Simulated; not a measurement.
# Nb4Hf6Ga6, r2SCAN: a self-consistent calculation at fixed positions

Program: an electronic-structure code (development build), plane waves with its own PAW datasets. The cell is a slab in vacuum. It was generated, and needn't be a real material.

## Input

Lengths are in Å, energies in eV and positions fractional. Keys for the starting density, mixing and convergence are left out.

```yaml
crystal:
  lattice:
    - [5.680261, 0.0, 0.0]
    - [-0.007441, 8.134438, 0.0]
    - [0.0, 0.0, 22.71571758]
  atoms:
    - { symbol: Nb, position: [0.012088, 0.442624, 0.48939086] }
    - { symbol: Nb, position: [0.517166, 0.919203, 0.59328101] }
    - { symbol: Nb, position: [0.040673, 0.89817, 0.60872335] }
    - { symbol: Nb, position: [0.484657, 0.433793, 0.48929729] }
    - { symbol: Hf, position: [0.228289, 0.040466, 0.46652517] }
    - { symbol: Hf, position: [0.800126, 0.778179, 0.46070161] }
    - { symbol: Hf, position: [0.208944, 0.677041, 0.38183665] }
    - { symbol: Hf, position: [0.787525, 0.25703, 0.62580975] }
    - { symbol: Hf, position: [0.239408, 0.56199, 0.60839337] }
    - { symbol: Hf, position: [0.745764, 0.161308, 0.38179739] }
    - { symbol: Ga, position: [0.22318, 0.234062, 0.57308107] }
    - { symbol: Ga, position: [0.711231, 0.611554, 0.57830649] }
    - { symbol: Ga, position: [0.276958, 0.322896, 0.39870836] }
    - { symbol: Ga, position: [0.811319, 0.113582, 0.50902439] }
    - { symbol: Ga, position: [0.193689, 0.710298, 0.50936189] }
    - { symbol: Ga, position: [0.784493, 0.546543, 0.37419025] }
kpoints:
  mp_grid: { grid: [3, 3, 1], shift: [0.0, 0.0, 0.0] }
magnetization:
  spin_polarized: false
scf:
  occupations: { method: methfessel_paxton, width: 0.1413 }
  lower_state_search: "off"
hamiltonian:
  pseudopotentials: { kind: paw }
  xc: r2scan
efield:
  axis: 3
  dipole_correction: true
basis:
  ecutwfc: 500
```

## Result

- Free energy: -135384.5064 eV per cell, -8461.5317 eV per atom (its zero depends on the PAW datasets)
- Energy extrapolated to zero smearing: -135384.5089 eV per cell
- Valence electrons: 286
- k-points at the start of the run: 5
- Spin: not polarised

Electrons near each atom are the smooth valence density's integral over a sphere (radii in Å: Nb 1.40, Hf 1.40, Ga 1.40). The spheres may overlap, only waves up to 11 Å⁻¹ are summed, and the values aren't ionic charges.

| Atom | Electrons |
|---|---|
| Nb 1 | 11.36 |
| Nb 2 | 11.09 |
| Nb 3 | 11.15 |
| Nb 4 | 11.23 |
| Hf 5 | 23.76 |
| Hf 6 | 23.88 |
| Hf 7 | 23.72 |
| Hf 8 | 23.66 |
| Hf 9 | 23.88 |
| Hf 10 | 23.56 |
| Ga 11 | 12.18 |
| Ga 12 | 12.15 |
| Ga 13 | 12.14 |
| Ga 14 | 12.16 |
| Ga 15 | 12.57 |
| Ga 16 | 11.98 |

Long-wave Fourier components of the smooth valence density, as its integral over the cell times exp(-iG·r), in electrons:

| h k l | d, Å | Re | Im |
|---|---|---|---|
| 0 0 1 | 22.716 | -241 | -2.05 |
| 0 0 2 | 11.358 | 130 | 3.63 |
| 0 1 0 | 8.134 | -14.8 | 0.03 |
| 0 1 1 | 7.658 | 14.7 | -4.08 |
| 0 1 -1 | 7.658 | 2.99 | -2.06 |
| 0 0 3 | 7.572 | -9.89 | -5.13 |
| 0 1 2 | 6.613 | -1.99 | 14.3 |
| 0 1 -2 | 6.613 | 13.0 | 5.29 |
| 1 0 0 | 5.680 | 30.0 | -4.64 |
| 0 0 4 | 5.679 | -63.4 | 7.97 |
| 0 1 3 | 5.542 | -15.4 | -25.4 |
| 0 1 -3 | 5.542 | -24.1 | -4.40 |
| 1 0 1 | 5.511 | -23.9 | 6.04 |
| 1 0 -1 | 5.511 | -27.2 | 8.45 |

This state isn't known to be the ground state.
